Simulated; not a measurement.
# AgNMn3, a composed functional: a self-consistent calculation at fixed positions

Program: an electronic-structure code (development build), plane waves with its own PAW datasets. The cell matches entry 1509463 of the Crystallography Open Database, at 1.019 times its volume per atom.

## Input

Lengths are in Å, energies in eV and positions fractional. Keys for the starting density, mixing and convergence are left out.

```yaml
crystal:
  lattice:
    - [4.045125, 0.0, 0.0]
    - [0.0, 4.045125, 0.0]
    - [0.0, 0.0, 4.045125]
  atoms:
    - { symbol: Ag, position: [0.0, 0.0, 0.0], spin: 0.0 }
    - { symbol: "N", position: [0.5, 0.5, 0.5], spin: 0.0 }
    - { symbol: Mn, position: [0.0, 0.5, 0.5], spin: 3.15 }
    - { symbol: Mn, position: [0.5, 0.0, 0.5], spin: 3.15 }
    - { symbol: Mn, position: [0.5, 0.5, 0.0], spin: 3.15 }
  symmetry: { detect: false, time_reversal: true }
kpoints:
  mp_grid: { grid: [3, 3, 3], shift: [0, 0, 0] }
magnetization:
  spin_polarized: true
scf:
  occupations: { method: fermi_dirac }
hamiltonian:
  pseudopotentials: { kind: paw }
  xc: { exchange: pbe, correlation: pbe, exx: { coeff: 0.212 } }
basis:
  ecutwfc: 420
```

## Result

The hybrid ran on the mesh above. Its free energy and density were then corrected to a 5×5×5 mesh, by adding the change that a PBE run showed between the two meshes.

- Free energy: -19672.5454 eV per cell, -3934.5091 eV per atom (its zero depends on the PAW datasets)
- Valence electrons: 69
- k-points at the start of the run: 14
- Spin: collinear
- Total spin moment of the cell: about 11.0 μB

Electrons near each atom are the smooth valence density's integral over a sphere (radii in Å: Ag 1.40, N 1.02, Mn 1.40). The spheres may overlap, only waves up to 11 Å⁻¹ are summed, and the values aren't ionic charges. The spin moments are the program's own, from other spheres that don't overlap.

| Atom | Electrons | Spin moment, μB |
|---|---|---|
| Ag 1 | 18.23 | -0.07 |
| N 2 | 5.08 | -0.14 |
| Mn 3 | 14.53 | 3.42 |
| Mn 4 | 14.52 | 3.46 |
| Mn 5 | 14.53 | 3.42 |

Long-wave Fourier components of the smooth valence density, as its integral over the cell times exp(-iG·r), in electrons:

| h k l | d, Å | Re | Im |
|---|---|---|---|
| 0 0 1 | 4.045 | -0.96 | 0.00 |
| 0 1 0 | 4.045 | -0.98 | 0.00 |
| 1 0 0 | 4.045 | -0.96 | 0.00 |
| 0 1 1 | 2.860 | 5.36 | 0.00 |
| 0 1 -1 | 2.860 | 5.36 | 0.00 |
| 1 0 1 | 2.860 | 5.36 | 0.00 |
| 1 0 -1 | 2.860 | 5.36 | 0.00 |
| 1 1 0 | 2.860 | 5.36 | 0.00 |
| 1 -1 0 | 2.860 | 5.36 | 0.00 |
| 1 1 1 | 2.336 | 33.4 | 0.00 |
| 1 1 -1 | 2.336 | 33.4 | 0.00 |
| 1 -1 1 | 2.336 | 33.4 | 0.00 |
| 1 -1 -1 | 2.336 | 33.4 | 0.00 |
| 0 0 2 | 2.023 | 33.3 | 0.00 |

This state isn't known to be the ground state.
